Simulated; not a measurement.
# EuGeS4Ho2, r2SCAN: a self-consistent calculation at fixed positions

Program: an electronic-structure code (development build), plane waves with its own PAW datasets. The cell is a known structure type with other elements put in, at an estimated volume. It was generated, and needn't be a real material.

## Input

Lengths are in Å, energies in eV and positions fractional. Keys for the starting density, mixing and convergence are left out.

```yaml
crystal:
  lattice:
    - [-3.508434, 3.508434, 4.125614]
    - [3.508434, -3.508434, 4.125614]
    - [3.508434, 3.508434, -4.125614]
  atoms:
    - { symbol: Eu, position: [0.0, 0.0, 0.0] }
    - { symbol: Ge, position: [0.5, 0.5, 0.0] }
    - { symbol: S, position: [0.46722, 0.46722, 0.60724] }
    - { symbol: S, position: [0.53278, 0.14002, 0.0] }
    - { symbol: S, position: [0.85998, 0.85998, 0.39276] }
    - { symbol: S, position: [0.14002, 0.53278, 0.0] }
    - { symbol: Ho, position: [0.75, 0.25, 0.5] }
    - { symbol: Ho, position: [0.25, 0.75, 0.5] }
kpoints:
  mp_grid: { grid: [4, 4, 4], shift: [0.0, 0.0, 0.0] }
magnetization:
  spin_polarized: false
scf:
  occupations: { method: fermi_dirac }
hamiltonian:
  pseudopotentials: { kind: paw }
  xc: r2scan
basis:
  ecutwfc: 500
```

## Result

- Free energy: -39365.3433 eV per cell, -4920.6679 eV per atom (its zero depends on the PAW datasets)
- Energy extrapolated to zero smearing: -39364.8685 eV per cell
- Valence electrons: 97
- k-points at the start of the run: 36 (the crystal's symmetry wasn't imposed)
- Spin: not polarised

Electrons near each atom are the smooth valence density's integral over a sphere (radii in Å: Eu 1.40, Ge 1.40, S 1.32, Ho 1.40). The spheres may overlap, only waves up to 11 Å⁻¹ are summed, and the values aren't ionic charges.

| Atom | Electrons |
|---|---|
| Eu 1 | 14.67 |
| Ge 2 | 12.99 |
| S 3 | 5.45 |
| S 4 | 5.45 |
| S 5 | 5.45 |
| S 6 | 5.45 |
| Ho 7 | 19.05 |
| Ho 8 | 19.05 |

Long-wave Fourier components of the smooth valence density, as its integral over the cell times exp(-iG·r), in electrons:

| h k l | d, Å | Re | Im |
|---|---|---|---|
| 0 1 0 | 5.345 | -1.71 | 0.00 |
| 0 1 -1 | 5.345 | -1.70 | 0.00 |
| 1 0 0 | 5.345 | -1.70 | 0.01 |
| 1 0 -1 | 5.345 | -1.70 | 0.00 |
| 0 0 1 | 4.962 | -7.65 | 0.00 |
| 1 -1 0 | 4.962 | -7.65 | 0.00 |
| 1 1 -1 | 4.126 | -16.8 | 0.00 |
| 1 -1 1 | 3.508 | 40.6 | 0.02 |
| 1 -1 -1 | 3.508 | 40.6 | 0.00 |
| 0 2 -1 | 3.172 | 47.8 | -9.29 |
| 1 1 0 | 3.172 | 47.8 | 9.30 |
| 1 1 -2 | 3.172 | 47.8 | 9.30 |
| 2 0 -1 | 3.172 | 47.8 | -9.28 |
| 0 1 1 | 2.933 | 1.43 | -5.17 |

This state isn't known to be the ground state.
